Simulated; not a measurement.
# C2Rb2Se, r2SCAN: a self-consistent calculation at fixed positions

Program: an electronic-structure code (development build), plane waves with its own PAW datasets. The cell is a known structure type with other elements put in, at an estimated volume. It was generated, and needn't be a real material.

## Input

Lengths are in Å, energies in eV and positions fractional. Keys for the starting density, mixing and convergence are left out.

```yaml
crystal:
  lattice:
    - [2.760339, 4.781047, 0.0]
    - [-2.760339, 4.781047, 0.0]
    - [0.0, 0.0, 5.449276]
  atoms:
    - { symbol: C, position: [0.0, 0.0, 0.3809] }
    - { symbol: C, position: [0.0, 0.0, 0.6191] }
    - { symbol: Rb, position: [0.3333, 0.3334, 0.2775] }
    - { symbol: Rb, position: [0.6667, 0.6666, 0.7225] }
    - { symbol: Se, position: [0.0, 0.0, 0.0] }
kpoints:
  mp_grid: { grid: [4, 4, 4], shift: [0.0, 0.0, 0.0] }
magnetization:
  spin_polarized: false
scf:
  occupations: { method: fermi_dirac }
  lower_state_search: "off"
hamiltonian:
  pseudopotentials: { kind: paw }
  xc: r2scan
basis:
  ecutwfc: 500
```

## Result

- Free energy: -12537.0571 eV per cell, -2507.4114 eV per atom (its zero depends on the PAW datasets)
- Energy extrapolated to zero smearing: -12537.0570 eV per cell
- Valence electrons: 42
- k-points at the start of the run: 24
- Spin: not polarised

Electrons near each atom are the smooth valence density's integral over a sphere (radii in Å: C 1.06, Rb 1.40, Se 1.40). The spheres may overlap, only waves up to 11 Å⁻¹ are summed, and the values aren't ionic charges.

| Atom | Electrons |
|---|---|
| C 1 | 4.16 |
| C 2 | 4.16 |
| Rb 3 | 7.46 |
| Rb 4 | 7.46 |
| Se 5 | 15.20 |

Long-wave Fourier components of the smooth valence density, as its integral over the cell times exp(-iG·r), in electrons:

| h k l | d, Å | Re | Im |
|---|---|---|---|
| 0 0 1 | 5.449 | 6.78 | 0.00 |
| 0 1 0 | 4.781 | 14.0 | 0.00 |
| 1 0 0 | 4.781 | 14.0 | 0.00 |
| 1 1 0 | 4.781 | 14.0 | 0.00 |
| 0 1 1 | 3.594 | 0.12 | 0.00 |
| 0 1 -1 | 3.594 | 17.6 | 0.00 |
| 1 0 1 | 3.594 | 0.12 | 0.00 |
| 1 0 -1 | 3.594 | 17.6 | 0.00 |
| 1 1 1 | 3.594 | 17.6 | 0.00 |
| 1 1 -1 | 3.594 | 0.12 | 0.00 |
| 1 2 0 | 2.760 | 21.7 | 0.00 |
| 1 -1 0 | 2.760 | 21.7 | 0.00 |
| 2 1 0 | 2.760 | 21.7 | 0.00 |
| 0 0 2 | 2.725 | 4.03 | 0.00 |

This state isn't known to be the ground state.
